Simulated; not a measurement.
# Ag2Ca2, a composed functional: a self-consistent calculation at fixed positions

Program: an electronic-structure code (development build), plane waves with its own PAW datasets. The cell matches entry 2310023 of the Crystallography Open Database, at 1.048 times its volume per atom.

## Input

Lengths are in Å, energies in eV and positions fractional. Keys for the starting density, mixing and convergence are left out.

```yaml
crystal:
  lattice:
    - [4.144922, 0.0, 0.0]
    - [2.072461, -5.831336, 0.0]
    - [0.0, 0.0, -4.723991]
  atoms:
    - { symbol: Ag, position: [0.425, 0.15, 0.0] }
    - { symbol: Ag, position: [0.575, 0.85, 0.5] }
    - { symbol: Ca, position: [0.165, 0.67, 0.0] }
    - { symbol: Ca, position: [0.835, 0.33, 0.5] }
kpoints:
  mp_grid: { grid: [5, 3, 4], shift: [0.5, 0.0, 0.0] }
magnetization:
  spin_polarized: false
scf:
  occupations: { method: methfessel_paxton, width: 0.1941 }
  lower_state_search: "off"
hamiltonian:
  pseudopotentials: { kind: paw }
  xc:
    exchange: { pbe: { weight: 1.0, kappa: 1.184, mu: 0.2321 } }
    correlation: lyp
basis:
  ecutwfc: 420
```

## Result

- Free energy: -18855.8590 eV per cell, -4713.9647 eV per atom (its zero depends on the PAW datasets)
- Energy extrapolated to zero smearing: -18855.8579 eV per cell
- Valence electrons: 58
- k-points at the start of the run: 24
- Spin: not polarised

Electrons near each atom are the smooth valence density's integral over a sphere (radii in Å: Ag 1.40, Ca 1.40). The spheres may overlap, only waves up to 11 Å⁻¹ are summed, and the values aren't ionic charges.

| Atom | Electrons |
|---|---|
| Ag 1 | 18.05 |
| Ag 2 | 18.05 |
| Ca 3 | 8.38 |
| Ca 4 | 8.38 |

Long-wave Fourier components of the smooth valence density, as its integral over the cell times exp(-iG·r), in electrons:

| h k l | d, Å | Re | Im |
|---|---|---|---|
| 0 1 0 | 5.831 | 12.0 | 0.00 |
| 1 0 0 | 3.906 | -19.6 | 0.00 |
| 1 1 0 | 3.906 | -19.6 | 0.00 |
| 0 1 1 | 3.671 | 0.00 | -12.0 |
| 0 1 -1 | 3.671 | 0.00 | -12.0 |
| 1 0 1 | 3.010 | 0.00 | -21.1 |
| 1 0 -1 | 3.010 | 0.00 | -21.1 |
| 1 1 1 | 3.010 | 0.00 | 21.1 |
| 1 1 -1 | 3.010 | 0.00 | 21.1 |
| 0 2 0 | 2.916 | -13.7 | 0.00 |
| 1 2 0 | 2.836 | -14.3 | 0.00 |
| 1 -1 0 | 2.836 | -14.3 | 0.00 |
| 0 2 1 | 2.481 | 0.00 | -28.3 |
| 0 2 -1 | 2.481 | 0.00 | -28.3 |

This state isn't known to be the ground state.
